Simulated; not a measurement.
# SrB6, a composed functional: a self-consistent calculation at fixed positions

Program: an electronic-structure code (development build), plane waves with its own PAW datasets. The cell is a known structure type with other elements put in, at an estimated volume. It was generated, and needn't be a real material.

## Input

Lengths are in Å, energies in eV and positions fractional. Keys for the starting density, mixing and convergence are left out.

```yaml
crystal:
  lattice:
    - [4.336344, 0.0, 0.0]
    - [0.0, 4.336344, 0.0]
    - [0.0, 0.0, 4.336344]
  atoms:
    - { symbol: Sr, position: [0.5, 0.5, 0.5] }
    - { symbol: B, position: [0.0, 0.0, 0.293] }
    - { symbol: B, position: [0.0, 0.0, 0.707] }
    - { symbol: B, position: [0.293, 0.0, 0.0] }
    - { symbol: B, position: [0.707, 0.0, 0.0] }
    - { symbol: B, position: [0.0, 0.293, 0.0] }
    - { symbol: B, position: [0.0, 0.707, 0.0] }
kpoints:
  mp_grid: { grid: [4, 4, 4], shift: [0.5, 0.5, 0.5] }
magnetization:
  spin_polarized: false
scf:
  occupations: { method: fermi_dirac }
  lower_state_search: "off"
hamiltonian:
  pseudopotentials: { kind: paw }
  xc:
    exchange: { pbe: { weight: 1.0, kappa: 1.011, mu: 0.2565 } }
    correlation: { pbe: { weight: 1.0, beta: 0.0429 } }
basis:
  ecutwfc: 420
```

## Result

- Free energy: -4531.7900 eV per cell, -647.3986 eV per atom (its zero depends on the PAW datasets)
- Energy extrapolated to zero smearing: -4531.7900 eV per cell
- Valence electrons: 28
- k-points at the start of the run: 4
- Spin: not polarised

Electrons near each atom are the smooth valence density's integral over a sphere (radii in Å: Sr 1.40, B 1.15). The spheres may overlap, only waves up to 11 Å⁻¹ are summed, and the values aren't ionic charges.

| Atom | Electrons |
|---|---|
| Sr 1 | 7.98 |
| B 2 | 3.33 |
| B 3 | 3.33 |
| B 4 | 3.33 |
| B 5 | 3.33 |
| B 6 | 3.33 |
| B 7 | 3.33 |

Long-wave Fourier components of the smooth valence density, as its integral over the cell times exp(-iG·r), in electrons:

| h k l | d, Å | Re | Im |
|---|---|---|---|
| 0 0 1 | 4.336 | 0.85 | 0.00 |
| 0 1 0 | 4.336 | 0.85 | 0.00 |
| 1 0 0 | 4.336 | 0.85 | 0.00 |
| 0 1 1 | 3.066 | 6.06 | 0.00 |
| 0 1 -1 | 3.066 | 6.06 | 0.00 |
| 1 0 1 | 3.066 | 6.06 | 0.00 |
| 1 0 -1 | 3.066 | 6.06 | 0.00 |
| 1 1 0 | 3.066 | 6.06 | 0.00 |
| 1 -1 0 | 3.066 | 6.06 | 0.00 |
| 1 1 1 | 2.504 | -5.35 | 0.00 |
| 1 1 -1 | 2.504 | -5.35 | 0.00 |
| 1 -1 1 | 2.504 | -5.35 | 0.00 |
| 1 -1 -1 | 2.504 | -5.35 | 0.00 |
| 0 0 2 | 2.168 | 4.31 | 0.00 |

This state isn't known to be the ground state.
